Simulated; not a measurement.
# Co2TbB2, r2SCAN: a self-consistent calculation at fixed positions

Program: an electronic-structure code (development build), plane waves with its own PAW datasets. The cell is a known structure type with other elements put in, then strained and with its atoms displaced. It was generated, and needn't be a real material.

## Input

Lengths are in Å, energies in eV and positions fractional. Keys for the starting density, mixing and convergence are left out.

```yaml
crystal:
  lattice:
    - [0.002198, 3.432461, 0.001583]
    - [3.413439, 0.002198, -0.017431]
    - [1.731304, 1.715196, -4.626823]
  atoms:
    - { symbol: Co, position: [0.741304, 0.330912, 0.487497] }
    - { symbol: Co, position: [0.256467, 0.763436, 0.497333] }
    - { symbol: Tb, position: [0.937447, 0.990819, 0.045184] }
    - { symbol: B, position: [0.390637, 0.348973, 0.203747] }
    - { symbol: B, position: [0.643536, 0.587357, 0.747076] }
kpoints:
  mp_grid: { grid: [6, 6, 4], shift: [0.5, 0.0, 0.0] }
magnetization:
  spin_polarized: false
scf:
  occupations: { method: fermi_dirac, width: 0.0691 }
  lower_state_search: standard
hamiltonian:
  pseudopotentials: { kind: paw }
  xc: r2scan
basis:
  ecutwfc: 500
```

## Result

- Free energy: -20527.4709 eV per cell, -4105.4942 eV per atom (its zero depends on the PAW datasets)
- Energy extrapolated to zero smearing: -20527.4436 eV per cell
- Valence electrons: 59
- k-points at the start of the run: 72
- Spin: not polarised

Electrons near each atom are the smooth valence density's integral over a sphere (radii in Å: Co 1.39, Tb 1.40, B 1.15). The spheres may overlap, only waves up to 11 Å⁻¹ are summed, and the values aren't ionic charges.

| Atom | Electrons |
|---|---|
| Co 1 | 17.60 |
| Co 2 | 17.52 |
| Tb 3 | 17.25 |
| B 4 | 3.02 |
| B 5 | 3.16 |

Long-wave Fourier components of the smooth valence density, as its integral over the cell times exp(-iG·r), in electrons:

| h k l | d, Å | Re | Im |
|---|---|---|---|
| 0 0 1 | 4.619 | -14.7 | -5.56 |
| 1 0 0 | 3.219 | 7.91 | 4.95 |
| 1 0 1 | 3.216 | 11.7 | 1.36 |
| 0 1 1 | 3.212 | 14.3 | -4.78 |
| 0 1 0 | 3.191 | 4.69 | 1.81 |
| 1 1 1 | 2.422 | -10.2 | 7.39 |
| 1 -1 0 | 2.419 | -9.73 | -3.95 |
| 0 0 2 | 2.309 | 27.4 | -3.35 |
| 0 1 2 | 2.298 | 5.40 | -3.28 |
| 1 0 -1 | 2.293 | 8.33 | 5.34 |
| 1 0 2 | 2.291 | 7.31 | -1.60 |
| 0 1 -1 | 2.275 | 14.1 | 1.27 |
| 1 1 2 | 2.151 | 28.4 | -4.76 |
| 1 -1 -1 | 2.150 | 26.0 | 9.80 |

A later search on this cell and these settings reached a state 1.1 meV per atom lower, so the state above isn't the ground state.
